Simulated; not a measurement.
# Br9Mg3, PBEsol with spin-orbit coupling: a self-consistent calculation at fixed positions

Program: an electronic-structure code (development build), plane waves with its own PAW datasets. The cell is a known structure type with other elements put in, then strained and with its atoms displaced. It was generated, and needn't be a real material.

## Input

Lengths are in Å, energies in eV and positions fractional. Keys for the starting density, mixing and convergence are left out.

```yaml
crystal:
  lattice:
    - [6.147596, 0.00045, -0.002247]
    - [-3.073408, 5.312846, -0.007735]
    - [-0.003907, -3.55864, 9.96179]
  atoms:
    - { symbol: Br, position: [0.508458, 0.952322, 0.482272] }
    - { symbol: Br, position: [0.300752, 0.635464, 0.001094] }
    - { symbol: Br, position: [0.654643, 0.339855, 0.995432] }
    - { symbol: Mg, position: [0.031984, 0.999494, 0.039588] }
    - { symbol: Br, position: [0.560691, 0.675343, 0.235954] }
    - { symbol: Br, position: [0.701263, 0.23469, 0.229275] }
    - { symbol: Br, position: [0.139026, 0.734969, 0.263784] }
    - { symbol: Br, position: [0.417249, 0.357261, 0.741003] }
    - { symbol: Br, position: [0.888435, 0.31618, 0.731519] }
    - { symbol: Br, position: [0.430334, 0.850723, 0.747369] }
    - { symbol: Mg, position: [0.144815, 0.281769, 0.423608] }
    - { symbol: Mg, position: [0.870128, 0.740138, 0.568852] }
kpoints:
  mp_grid: { grid: [4, 4, 2], shift: [0.0, 0.0, 0.5] }
magnetization:
  noncollinear: true
  spin_orbit: true
scf:
  occupations: { method: gaussian, width: 0.0304 }
hamiltonian:
  pseudopotentials: { kind: paw_fr }
  xc: pbesol
basis:
  ecutwfc: 420
```

## Result

- Free energy: -30365.2141 eV per cell, -2530.4345 eV per atom (its zero depends on the PAW datasets)
- Energy extrapolated to zero smearing: -30365.2118 eV per cell
- Valence electrons: 93
- k-points at the start of the run: 16
- Spin: spinor wavefunctions, with every site's spin moment under 0.01 μB

Electrons near each atom are the smooth valence density's integral over a sphere (radii in Å: Br 1.40, Mg 1.40). The spheres may overlap, only waves up to 11 Å⁻¹ are summed, and the values aren't ionic charges.

| Atom | Electrons |
|---|---|
| Br 1 | 5.99 |
| Br 2 | 5.96 |
| Br 3 | 5.96 |
| Mg 4 | 8.39 |
| Br 5 | 6.00 |
| Br 6 | 5.98 |
| Br 7 | 6.01 |
| Br 8 | 5.93 |
| Br 9 | 5.94 |
| Br 10 | 5.95 |
| Mg 11 | 8.46 |
| Mg 12 | 8.45 |

Long-wave Fourier components of the smooth valence density, as its integral over the cell times exp(-iG·r), in electrons:

| h k l | d, Å | Re | Im |
|---|---|---|---|
| 0 0 1 | 9.956 | -1.62 | -3.23 |
| 1 -1 0 | 5.237 | -0.30 | 2.35 |
| 1 0 0 | 5.237 | 0.81 | -1.08 |
| 0 1 -1 | 5.234 | -3.34 | -0.18 |
| 1 0 -1 | 5.016 | -0.61 | 2.42 |
| 1 -1 1 | 5.014 | 0.28 | -4.16 |
| 0 1 0 | 5.000 | 0.31 | 1.19 |
| 0 0 2 | 4.978 | 2.52 | -5.38 |
| 0 1 -2 | 4.336 | -1.44 | 4.53 |
| 1 -1 -1 | 4.331 | -3.66 | -2.58 |
| 1 0 1 | 4.329 | -4.11 | -4.74 |
| 1 0 -2 | 3.978 | 1.28 | 0.94 |
| 1 -1 2 | 3.975 | 4.13 | -6.30 |
| 0 1 1 | 3.963 | 1.35 | -3.76 |

This state isn't known to be the ground state.
